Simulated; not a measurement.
# K2CrCl4, r2SCAN +U: a self-consistent calculation at fixed positions

Program: an electronic-structure code (development build), plane waves with its own PAW datasets. The cell is a known structure type with other elements put in, at an estimated volume. It was generated, and needn't be a real material.

## Input

Lengths are in Å, energies in eV and positions fractional. Keys for the starting density, mixing and convergence are left out.

```yaml
crystal:
  lattice:
    - [0.0, 4.971793, 0.0]
    - [4.971793, 0.0, 0.0]
    - [2.485897, 2.485897, -7.623513]
  atoms:
    - { symbol: K, position: [0.362, 0.362, 0.276] }
    - { symbol: K, position: [0.638, 0.638, 0.724] }
    - { symbol: Cr, position: [0.0, 0.0, 0.0], spin: 3.0 }
    - { symbol: Cl, position: [0.6544, 0.1544, 0.6912] }
    - { symbol: Cl, position: [0.1544, 0.6544, 0.6912] }
    - { symbol: Cl, position: [0.3456, 0.8456, 0.3088] }
    - { symbol: Cl, position: [0.8456, 0.3456, 0.3088] }
kpoints:
  mp_grid: { grid: [4, 4, 3], shift: [0.5, 0.5, 0.5] }
magnetization:
  spin_polarized: true
scf:
  occupations: { method: fermi_dirac }
hamiltonian:
  pseudopotentials: { kind: paw }
  xc: r2scan
  hubbard:
    projectors: all-electron-ortho-atomic
    sites: [{ species: Cr, l: d, u: 5.42, j: 0.59 }]
    double_counting: amf
basis:
  ecutwfc: 500
```

## Result

- Free energy: -10809.1283 eV per cell, -1544.1612 eV per atom (its zero depends on the PAW datasets)
- Energy extrapolated to zero smearing: -10809.0456 eV per cell
- Valence electrons: 60
- k-points at the start of the run: 24 (the crystal's symmetry wasn't imposed)
- Spin: collinear
- Total spin moment of the cell: about 0.1 μB

Electrons near each atom are the smooth valence density's integral over a sphere (radii in Å: K 1.40, Cr 1.40, Cl 1.28). The spheres may overlap, only waves up to 11 Å⁻¹ are summed, and the values aren't ionic charges. The spin moments are the program's own, from other spheres that don't overlap.

| Atom | Electrons | Spin moment, μB |
|---|---|---|
| K 1 | 8.20 | -0.01 |
| K 2 | 8.20 | -0.01 |
| Cr 3 | 12.54 | 0.85 |
| Cl 4 | 6.23 | -0.16 |
| Cl 5 | 6.23 | -0.16 |
| Cl 6 | 6.23 | -0.16 |
| Cl 7 | 6.23 | -0.16 |

Eigenvalues of the Hubbard occupation matrices (spin up; spin down):

- Cr 3 3d: 0.00 0.00 0.95 0.95 0.96; 0.01 0.01 0.01 0.99 1.00

Long-wave Fourier components of the smooth valence density, as its integral over the cell times exp(-iG·r), in electrons:

| h k l | d, Å | Re | Im |
|---|---|---|---|
| 0 0 1 | 7.623 | 0.90 | 0.00 |
| 0 1 1 | 4.727 | 2.70 | 0.00 |
| 1 0 1 | 4.727 | 2.70 | 0.00 |
| 0 1 0 | 4.727 | 2.70 | 0.00 |
| 1 0 0 | 4.727 | 2.70 | 0.00 |
| 0 0 2 | 3.812 | -15.1 | 0.00 |
| 0 1 2 | 3.554 | 20.3 | 0.00 |
| 1 0 2 | 3.554 | 20.3 | 0.00 |
| 0 1 -1 | 3.554 | 20.3 | 0.00 |
| 1 0 -1 | 3.554 | 20.3 | 0.00 |
| 1 -1 0 | 3.516 | 4.57 | 0.00 |
| 1 1 1 | 3.516 | 4.57 | 0.00 |
| 1 1 2 | 3.192 | 13.5 | 0.00 |
| 1 -1 1 | 3.192 | 13.5 | 0.00 |

This state isn't known to be the ground state.
